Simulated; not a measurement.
# Pr3Mg3Pt3, PBE: a self-consistent calculation at fixed positions

Program: an electronic-structure code (development build), plane waves with its own PAW datasets. The cell is strained, with displaced atoms. It was generated, and needn't be a real material.

## Input

Lengths are in Å, energies in eV and positions fractional. Keys for the starting density, mixing and convergence are left out.

```yaml
crystal:
  lattice:
    - [7.674082, 0.010863, 0.004693]
    - [-3.827634, 6.551929, -0.010661]
    - [0.002574, -0.005266, 4.192178]
  atoms:
    - { symbol: Pr, position: [0.579775, 0.010249, 0.930033] }
    - { symbol: Pr, position: [0.425188, 0.444923, 0.994756] }
    - { symbol: Pr, position: [0.004714, 0.613906, 0.996946] }
    - { symbol: Mg, position: [0.23645, 0.974925, 0.446592] }
    - { symbol: Mg, position: [0.772709, 0.752049, 0.53875] }
    - { symbol: Mg, position: [0.013986, 0.2465, 0.482148] }
    - { symbol: Pt, position: [0.003795, 0.978884, 0.025193] }
    - { symbol: Pt, position: [0.657715, 0.339057, 0.493969] }
    - { symbol: Pt, position: [0.354365, 0.692464, 0.521335] }
kpoints:
  mp_grid: { grid: [3, 3, 4], shift: [0.0, 0.5, 0.5] }
magnetization:
  spin_polarized: true
scf:
  occupations: { method: fermi_dirac, width: 0.0423 }
hamiltonian:
  pseudopotentials: { kind: paw }
  xc: pbe
basis:
  ecutwfc: 420
```

## Result

- Free energy: -64150.9326 eV per cell, -7127.8814 eV per atom (its zero depends on the PAW datasets)
- Energy extrapolated to zero smearing: -64150.8671 eV per cell
- Valence electrons: 123
- k-points at the start of the run: 18
- Spin: collinear
- Total spin moment of the cell: about 7.5 μB

Electrons near each atom are the smooth valence density's integral over a sphere (radii in Å: Pr 1.40, Mg 1.40, Pt 1.40). The spheres may overlap, only waves up to 11 Å⁻¹ are summed, and the values aren't ionic charges. The spin moments are the program's own, from other spheres that don't overlap.

| Atom | Electrons | Spin moment, μB |
|---|---|---|
| Pr 1 | 10.49 | 2.12 |
| Pr 2 | 10.44 | 2.21 |
| Pr 3 | 10.50 | 2.14 |
| Mg 4 | 9.17 | 0.01 |
| Mg 5 | 9.13 | 0.02 |
| Mg 6 | 8.92 | 0.02 |
| Pt 7 | 17.04 | -0.01 |
| Pt 8 | 16.95 | -0.03 |
| Pt 9 | 17.02 | -0.04 |

Long-wave Fourier components of the smooth valence density, as its integral over the cell times exp(-iG·r), in electrons:

| h k l | d, Å | Re | Im |
|---|---|---|---|
| 1 0 0 | 6.632 | 0.39 | -0.55 |
| 1 -1 0 | 6.615 | 2.77 | -5.63 |
| 0 1 0 | 6.557 | 3.64 | 7.72 |
| 0 0 1 | 4.192 | -13.8 | 1.41 |
| 2 -1 0 | 3.837 | 27.1 | -1.46 |
| 1 1 0 | 3.803 | 25.6 | -1.85 |
| 1 -2 0 | 3.794 | 14.9 | -2.32 |
| 1 -1 1 | 3.545 | 7.34 | -4.67 |
| 1 0 -1 | 3.544 | 16.9 | 5.48 |
| 1 0 1 | 3.543 | 8.79 | -6.99 |
| 1 -1 -1 | 3.537 | 16.9 | 1.91 |
| 0 1 -1 | 3.536 | 14.2 | 3.68 |
| 0 1 1 | 3.528 | 6.54 | -0.75 |
| 2 0 0 | 3.316 | 10.6 | -1.07 |

This state isn't known to be the ground state. An open f shell has many self-consistent states, and a run often ends in a higher one.
